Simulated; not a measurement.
# Mn2Se2, PBE: a self-consistent calculation at fixed positions

Program: an electronic-structure code (development build), plane waves with its own PAW datasets. The cell is a known structure type with other elements put in, at an estimated volume. It was generated, and needn't be a real material.

## Input

Lengths are in Å, energies in eV and positions fractional. Keys for the starting density, mixing and convergence are left out.

```yaml
crystal:
  lattice:
    - [5.4666341, 2.73331705, 2.73331705]
    - [2.73331705, 5.4666341, 2.73331705]
    - [2.73331705, 2.73331705, 5.4666341]
  atoms:
    - { symbol: Mn, position: [0.0, 0.0, 0.0], spin: 5.0 }
    - { symbol: Mn, position: [0.5, 0.5, 0.5], spin: 5.0 }
    - { symbol: Se, position: [0.25, 0.25, 0.25] }
    - { symbol: Se, position: [0.75, 0.75, 0.75] }
kpoints:
  mp_grid: { grid: [6, 6, 6], shift: [0.5, 0.5, 0.5] }
magnetization:
  spin_polarized: true
scf:
  occupations: { method: gaussian, width: 0.0456 }
hamiltonian:
  pseudopotentials: { kind: paw }
  xc: pbe
basis:
  ecutwfc: 420
```

## Result

- Free energy: -18737.3257 eV per cell, -4684.3314 eV per atom (its zero depends on the PAW datasets)
- Energy extrapolated to zero smearing: -18737.3257 eV per cell
- Valence electrons: 62
- k-points at the start of the run: 108 (the crystal's symmetry wasn't imposed)
- Spin: collinear
- Total spin moment of the cell: about 0.0 μB

Electrons near each atom are the smooth valence density's integral over a sphere (radii in Å: Mn 1.40, Se 1.40). The spheres may overlap, only waves up to 11 Å⁻¹ are summed, and the values aren't ionic charges. The spin moments are the program's own, from other spheres that don't overlap.

| Atom | Electrons | Spin moment, μB |
|---|---|---|
| Mn 1 | 13.87 | -4.22 |
| Mn 2 | 13.87 | 4.22 |
| Se 3 | 15.13 | 0.00 |
| Se 4 | 15.13 | 0.00 |

Long-wave Fourier components of the smooth valence density, as its integral over the cell times exp(-iG·r), in electrons:

| h k l | d, Å | Re | Im |
|---|---|---|---|
| 2 2 2 | 3.156 | -1.30 | 0.00 |
| 0 1 1 | 3.156 | -1.31 | 0.00 |
| 1 0 1 | 3.156 | -1.31 | 0.00 |
| 1 1 0 | 3.156 | -1.31 | 0.00 |
| 1 1 2 | 2.733 | 39.9 | 0.00 |
| 1 2 1 | 2.733 | 39.9 | 0.00 |
| 2 1 1 | 2.733 | 39.9 | 0.00 |
| 2 3 3 | 1.933 | 29.6 | 0.00 |
| 0 1 -1 | 1.933 | 29.6 | 0.00 |
| 1 0 -1 | 1.933 | 29.6 | 0.00 |
| 1 -1 0 | 1.933 | 29.6 | 0.00 |
| 3 2 3 | 1.933 | 29.6 | 0.00 |
| 3 3 2 | 1.933 | 29.6 | 0.00 |
| 1 2 3 | 1.648 | -0.35 | 0.00 |

This state isn't known to be the ground state.
